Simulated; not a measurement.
# Rh4Bi4, PBE: a self-consistent calculation at fixed positions

Program: an electronic-structure code (development build), plane waves with its own PAW datasets. The cell matches entry 9008914 of the Crystallography Open Database, at 0.970 times its volume per atom.

## Input

Lengths are in Å, energies in eV and positions fractional. Keys for the starting density, mixing and convergence are left out.

```yaml
crystal:
  lattice:
    - [2.02651167, 3.51002315, 0.0]
    - [6.07953501, -3.51002315, 0.0]
    - [0.0, 0.0, 5.60631929]
  atoms:
    - { symbol: Rh, position: [0.0, 0.0, 0.0] }
    - { symbol: Rh, position: [0.5, 0.5, 0.0] }
    - { symbol: Rh, position: [0.0, 0.0, 0.5] }
    - { symbol: Rh, position: [0.5, 0.5, 0.5] }
    - { symbol: Bi, position: [0.0, 0.33333, 0.25] }
    - { symbol: Bi, position: [0.5, 0.83333, 0.25] }
    - { symbol: Bi, position: [0.499995, 0.166665, 0.75] }
    - { symbol: Bi, position: [0.999995, 0.666665, 0.75] }
kpoints:
  mp_grid: { grid: [5, 3, 3], shift: [0.5, 0.5, 0.5] }
magnetization:
  spin_polarized: false
scf:
  occupations: { method: fermi_dirac }
hamiltonian:
  pseudopotentials: { kind: paw }
  xc: pbe
basis:
  ecutwfc: 420
```

## Result

- Free energy: -75198.6442 eV per cell, -9399.8305 eV per atom (its zero depends on the PAW datasets)
- Energy extrapolated to zero smearing: -75198.5692 eV per cell
- Valence electrons: 128
- k-points at the start of the run: 12
- Spin: not polarised

Electrons near each atom are the smooth valence density's integral over a sphere (radii in Å: Rh 1.40, Bi 1.40). The spheres may overlap, only waves up to 11 Å⁻¹ are summed, and the values aren't ionic charges.

| Atom | Electrons |
|---|---|
| Rh 1 | 16.47 |
| Rh 2 | 16.47 |
| Rh 3 | 16.47 |
| Rh 4 | 16.47 |
| Bi 5 | 13.01 |
| Bi 6 | 13.01 |
| Bi 7 | 13.01 |
| Bi 8 | 13.01 |

Long-wave Fourier components of the smooth valence density, as its integral over the cell times exp(-iG·r), in electrons:

| h k l | d, Å | Re | Im |
|---|---|---|---|
| 1 -1 0 | 3.510 | 29.9 | 0.00 |
| 1 1 0 | 3.510 | 29.9 | 0.00 |
| 0 2 0 | 3.510 | 30.0 | 0.00 |
| 1 -1 1 | 2.975 | 27.0 | 0.00 |
| 1 -1 -1 | 2.975 | -27.0 | 0.00 |
| 1 1 1 | 2.975 | -27.0 | 0.00 |
| 1 1 -1 | 2.975 | 27.0 | 0.00 |
| 0 2 1 | 2.975 | 27.0 | 0.00 |
| 0 2 -1 | 2.975 | -27.0 | 0.00 |
| 0 0 2 | 2.803 | 11.4 | 0.00 |
| 1 1 2 | 2.190 | 40.8 | 0.00 |
| 1 1 -2 | 2.190 | 40.8 | 0.00 |
| 1 -1 2 | 2.190 | 40.8 | 0.00 |
| 1 -1 -2 | 2.190 | 40.8 | 0.00 |

This state isn't known to be the ground state.
